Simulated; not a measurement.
# Rb2H2, a composed functional: a self-consistent calculation at fixed positions

Program: an electronic-structure code (development build), plane waves with its own PAW datasets. The cell is a slab in vacuum. It was generated, and needn't be a real material.

## Input

Lengths are in Å, energies in eV and positions fractional. Keys for the starting density, mixing and convergence are left out.

```yaml
crystal:
  lattice:
    - [4.208899, 0.0, 0.0]
    - [-2.044639, -3.671518, 0.0]
    - [0.0, 0.0, 18.325942]
  atoms:
    - { symbol: Rb, position: [0.242553, 0.734407, 0.141257] }
    - { symbol: Rb, position: [0.558651, 0.367728, 0.329134] }
    - { symbol: H, position: [0.588668, 0.411866, 0.048399] }
    - { symbol: H, position: [0.88717, 0.067716, 0.233921] }
kpoints:
  mp_grid: { grid: [5, 5, 1], shift: [0.0, 0.5, 0.0] }
magnetization:
  spin_polarized: false
scf:
  occupations: { method: cold, width: 0.1563 }
  lower_state_search: "off"
hamiltonian:
  pseudopotentials: { kind: paw }
  xc: { exchange: r2scan, correlation: pbe }
basis:
  ecutwfc: 500
```

## Result

- Free energy: -6586.3405 eV per cell, -1646.5851 eV per atom (its zero depends on the PAW datasets)
- Energy extrapolated to zero smearing: -6586.3400 eV per cell
- Valence electrons: 20
- k-points at the start of the run: 13
- Spin: not polarised

Electrons near each atom are the smooth valence density's integral over a sphere (radii in Å: Rb 1.40, H 0.66). The spheres may overlap, only waves up to 11 Å⁻¹ are summed, and the values aren't ionic charges.

| Atom | Electrons |
|---|---|
| Rb 1 | 7.47 |
| Rb 2 | 7.47 |
| H 3 | 0.54 |
| H 4 | 0.60 |

Long-wave Fourier components of the smooth valence density, as its integral over the cell times exp(-iG·r), in electrons:

| h k l | d, Å | Re | Im |
|---|---|---|---|
| 0 0 1 | 18.326 | 2.57 | -15.7 |
| 0 0 2 | 9.163 | -6.12 | -2.02 |
| 0 0 3 | 6.109 | 1.07 | -2.40 |
| 0 0 4 | 4.582 | -6.70 | -3.69 |
| 1 0 0 | 3.677 | -4.60 | -2.17 |
| 0 1 0 | 3.671 | -3.84 | 0.43 |
| 0 0 5 | 3.665 | -4.13 | 7.34 |
| 1 -1 0 | 3.626 | -2.42 | -4.41 |
| 1 0 1 | 3.605 | 0.21 | -0.12 |
| 1 0 -1 | 3.605 | 3.29 | -7.06 |
| 0 1 1 | 3.600 | 0.75 | 7.24 |
| 0 1 -1 | 3.600 | 0.59 | 1.79 |
| 1 -1 1 | 3.557 | -6.92 | 3.47 |
| 1 -1 -1 | 3.557 | -0.38 | -0.04 |

This state isn't known to be the ground state.
